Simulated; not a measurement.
# LuFe2O4, PBEsol: a self-consistent calculation at fixed positions

Program: an electronic-structure code (development build), plane waves with its own PAW datasets. The cell is strained, with displaced atoms. It was generated, and needn't be a real material.

## Input

Lengths are in Å, energies in eV and positions fractional. Keys for the starting density, mixing and convergence are left out.

```yaml
crystal:
  lattice:
    - [3.517671, -0.097389, 0.01085]
    - [-1.843177, 3.101331, 0.006747]
    - [0.082801, -2.000664, 8.613638]
  atoms:
    - { symbol: Lu, position: [0.03083, 0.055835, 0.017129] }
    - { symbol: Fe, position: [0.168378, 0.364474, 0.648285], spin: 4, spin_axis: [0.00936, -0.22623, 0.97403] }
    - { symbol: Fe, position: [0.759321, 0.572416, 0.34663], spin: -4, spin_axis: [0.00936, -0.22623, 0.97403] }
    - { symbol: O, position: [0.139372, 0.290371, 0.407599] }
    - { symbol: O, position: [0.775428, 0.688594, 0.627484] }
    - { symbol: O, position: [0.281778, 0.594969, 0.86269] }
    - { symbol: O, position: [0.649534, 0.365247, 0.114685] }
kpoints:
  mp_grid: { grid: [6, 6, 2], shift: [0.0, 0.5, 0.5] }
magnetization:
  noncollinear: true
  spin_orbit: false
scf:
  occupations: { method: gaussian, width: 0.0103 }
hamiltonian:
  pseudopotentials: { kind: paw }
  xc: pbesol
basis:
  ecutwfc: 420
```

## Result

- Free energy: -25754.3853 eV per cell, -3679.1979 eV per atom (its zero depends on the PAW datasets)
- Energy extrapolated to zero smearing: -25754.3851 eV per cell
- Valence electrons: 81
- k-points at the start of the run: 36
- Spin: spinor wavefunctions
- Total spin moment of the cell: about (0.0, -0.1, 0.3) μB

Electrons near each atom are the smooth valence density's integral over a sphere (radii in Å: Lu 1.40, Fe 1.40, O 0.95). The spheres may overlap, only waves up to 11 Å⁻¹ are summed, and the values aren't ionic charges. The spin moments are the program's own, under a smooth weight round each atom that overlaps its neighbours', so an atom can show some of a neighbour's spin and they needn't add up to the total.

| Atom | Electrons | Spin moment (x, y, z), μB |
|---|---|---|
| Lu 1 | 23.13 | 0.00, 0.00, 0.01 |
| Fe 2 | 15.94 | 0.03, -0.82, 3.52 |
| Fe 3 | 15.39 | -0.03, 0.78, -3.38 |
| O 4 | 5.61 | 0.00, 0.09, -0.39 |
| O 5 | 5.64 | 0.01, -0.15, 0.64 |
| O 6 | 5.65 | 0.00, -0.08, 0.35 |
| O 7 | 5.78 | 0.00, 0.04, -0.17 |

Long-wave Fourier components of the smooth valence density, as its integral over the cell times exp(-iG·r), in electrons:

| h k l | d, Å | Re | Im |
|---|---|---|---|
| 0 0 1 | 8.621 | 4.94 | -1.19 |
| 0 0 2 | 4.311 | 13.2 | -4.94 |
| 1 -1 0 | 3.097 | 29.3 | 4.00 |
| 1 -1 1 | 3.034 | -13.8 | -1.52 |
| 0 1 -1 | 3.025 | 23.1 | -3.05 |
| 0 1 0 | 2.973 | -10.9 | -10.4 |
| 1 0 0 | 2.958 | 22.8 | -1.56 |
| 1 0 -1 | 2.892 | -9.59 | -6.19 |
| 0 0 3 | 2.874 | 34.8 | -7.02 |
| 1 -1 -1 | 2.808 | 23.7 | 1.99 |
| 0 1 -2 | 2.749 | 31.4 | -1.70 |
| 1 0 1 | 2.712 | 23.6 | -1.96 |
| 1 -1 2 | 2.674 | 20.1 | -1.68 |
| 0 1 1 | 2.636 | 22.7 | -4.28 |

This state isn't known to be the ground state.
